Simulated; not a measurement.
# Bi2Cd2I2Se4, r2SCAN: a self-consistent calculation at fixed positions

Program: an electronic-structure code (development build), plane waves with its own PAW datasets. The cell is strained, with displaced atoms. It was generated, and needn't be a real material.

## Input

Lengths are in Å, energies in eV and positions fractional. Keys for the starting density, mixing and convergence are left out.

```yaml
crystal:
  lattice:
    - [-0.01657, 4.241657, 0.002023]
    - [7.070418, -2.147824, 0.00772]
    - [0.148853, -0.005537, -10.114035]
  atoms:
    - { symbol: Bi, position: [0.334018, 0.502329, 0.295024] }
    - { symbol: Bi, position: [0.678663, 0.450297, 0.67172] }
    - { symbol: Cd, position: [0.956744, 0.989746, 0.500284] }
    - { symbol: Cd, position: [0.026979, 0.033942, 0.011134] }
    - { symbol: I, position: [0.356968, 0.729781, 0.919548] }
    - { symbol: I, position: [0.625947, 0.297158, 0.06028] }
    - { symbol: Se, position: [0.986462, 0.852077, 0.308659] }
    - { symbol: Se, position: [0.019667, 0.156716, 0.758719] }
    - { symbol: Se, position: [0.36762, 0.754876, 0.541655] }
    - { symbol: Se, position: [0.702979, 0.269721, 0.44167] }
kpoints:
  mp_grid: { grid: [5, 3, 2], shift: [0.5, 0.0, 0.0] }
magnetization:
  spin_polarized: false
scf:
  occupations: { method: fermi_dirac, width: 0.1112 }
  lower_state_search: "off"
hamiltonian:
  pseudopotentials: { kind: paw }
  xc: r2scan
basis:
  ecutwfc: 500
```

## Result

- Free energy: -78329.3026 eV per cell, -7832.9303 eV per atom (its zero depends on the PAW datasets)
- Energy extrapolated to zero smearing: -78329.2903 eV per cell
- Valence electrons: 168
- k-points at the start of the run: 16
- Spin: not polarised

Electrons near each atom are the smooth valence density's integral over a sphere (radii in Å: Bi 1.40, Cd 1.40, I 1.40, Se 1.40). The spheres may overlap, only waves up to 11 Å⁻¹ are summed, and the values aren't ionic charges.

| Atom | Electrons |
|---|---|
| Bi 1 | 12.51 |
| Bi 2 | 12.57 |
| Cd 3 | 18.95 |
| Cd 4 | 18.56 |
| I 5 | 15.08 |
| I 6 | 15.13 |
| Se 7 | 15.14 |
| Se 8 | 14.92 |
| Se 9 | 14.96 |
| Se 10 | 15.02 |

Long-wave Fourier components of the smooth valence density, as its integral over the cell times exp(-iG·r), in electrons:

| h k l | d, Å | Re | Im |
|---|---|---|---|
| 0 0 1 | 10.114 | -15.4 | -1.02 |
| 0 1 0 | 7.061 | 20.2 | -6.09 |
| 0 1 1 | 5.827 | 6.40 | -7.20 |
| 0 1 -1 | 5.754 | -3.47 | -10.3 |
| 0 0 2 | 5.057 | 33.4 | 9.54 |
| 0 1 2 | 4.138 | 14.9 | 8.20 |
| 0 1 -2 | 4.085 | 40.5 | -4.30 |
| 1 -1 0 | 4.071 | 18.2 | 3.98 |
| 1 0 0 | 4.054 | 17.6 | 3.30 |
| 1 -1 -1 | 3.783 | 16.4 | 2.52 |
| 1 -1 1 | 3.770 | -10.8 | -6.20 |
| 1 0 1 | 3.767 | -2.02 | -12.1 |
| 1 0 -1 | 3.759 | -4.28 | -10.8 |
| 0 2 0 | 3.531 | -7.82 | 8.49 |

This state isn't known to be the ground state.
